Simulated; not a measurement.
# Ce2Pt2Si4, PBE: a self-consistent calculation at fixed positions

Program: an electronic-structure code (development build), plane waves with its own PAW datasets. The cell matches entry 1527722 of the Crystallography Open Database, at 1.001 times its volume per atom.

## Input

Lengths are in Å, energies in eV and positions fractional. Keys for the starting density, mixing and convergence are left out.

```yaml
crystal:
  lattice:
    - [4.289572, 0.0, 0.0]
    - [2.144786, -8.362064, 0.0]
    - [0.0, 0.0, -4.239554]
  atoms:
    - { symbol: Ce, position: [0.107, 0.786, 0.75] }
    - { symbol: Ce, position: [0.893, 0.214, 0.25] }
    - { symbol: Pt, position: [0.316, 0.368, 0.75] }
    - { symbol: Pt, position: [0.684, 0.632, 0.25] }
    - { symbol: Si, position: [0.749, 0.502, 0.75] }
    - { symbol: Si, position: [0.251, 0.498, 0.25] }
    - { symbol: Si, position: [0.457, 0.086, 0.75] }
    - { symbol: Si, position: [0.543, 0.914, 0.25] }
kpoints:
  mp_grid: { grid: [4, 2, 4], shift: [0.0, 0.5, 0.0] }
magnetization:
  spin_polarized: false
scf:
  occupations: { method: fermi_dirac }
  lower_state_search: "off"
hamiltonian:
  pseudopotentials: { kind: paw }
  xc: pbe
basis:
  ecutwfc: 420
```

## Result

- Free energy: -40748.2802 eV per cell, -5093.5350 eV per atom (its zero depends on the PAW datasets)
- Energy extrapolated to zero smearing: -40748.0907 eV per cell
- Valence electrons: 76
- k-points at the start of the run: 12
- Spin: not polarised

Electrons near each atom are the smooth valence density's integral over a sphere (radii in Å: Ce 1.40, Pt 1.40, Si 1.40). The spheres may overlap, only waves up to 11 Å⁻¹ are summed, and the values aren't ionic charges.

| Atom | Electrons |
|---|---|
| Ce 1 | 9.31 |
| Ce 2 | 9.31 |
| Pt 3 | 17.45 |
| Pt 4 | 17.45 |
| Si 5 | 3.90 |
| Si 6 | 3.90 |
| Si 7 | 3.45 |
| Si 8 | 3.45 |

Long-wave Fourier components of the smooth valence density, as its integral over the cell times exp(-iG·r), in electrons:

| h k l | d, Å | Re | Im |
|---|---|---|---|
| 0 1 0 | 8.362 | -18.9 | 0.00 |
| 0 2 0 | 4.181 | -8.99 | 0.00 |
| 1 0 0 | 4.155 | -4.04 | 0.00 |
| 1 1 0 | 4.155 | -4.05 | 0.00 |
| 0 1 1 | 3.781 | 8.64 | 0.00 |
| 0 1 -1 | 3.781 | -8.64 | 0.00 |
| 1 2 0 | 3.400 | 16.1 | 0.00 |
| 1 -1 0 | 3.400 | 16.1 | 0.00 |
| 0 2 1 | 2.977 | -23.4 | 0.00 |
| 0 2 -1 | 2.977 | 23.4 | 0.00 |
| 1 0 1 | 2.967 | 23.6 | 0.00 |
| 1 0 -1 | 2.967 | -23.6 | 0.00 |
| 1 1 1 | 2.967 | -23.6 | 0.00 |
| 1 1 -1 | 2.967 | 23.6 | 0.00 |

This state isn't known to be the ground state.
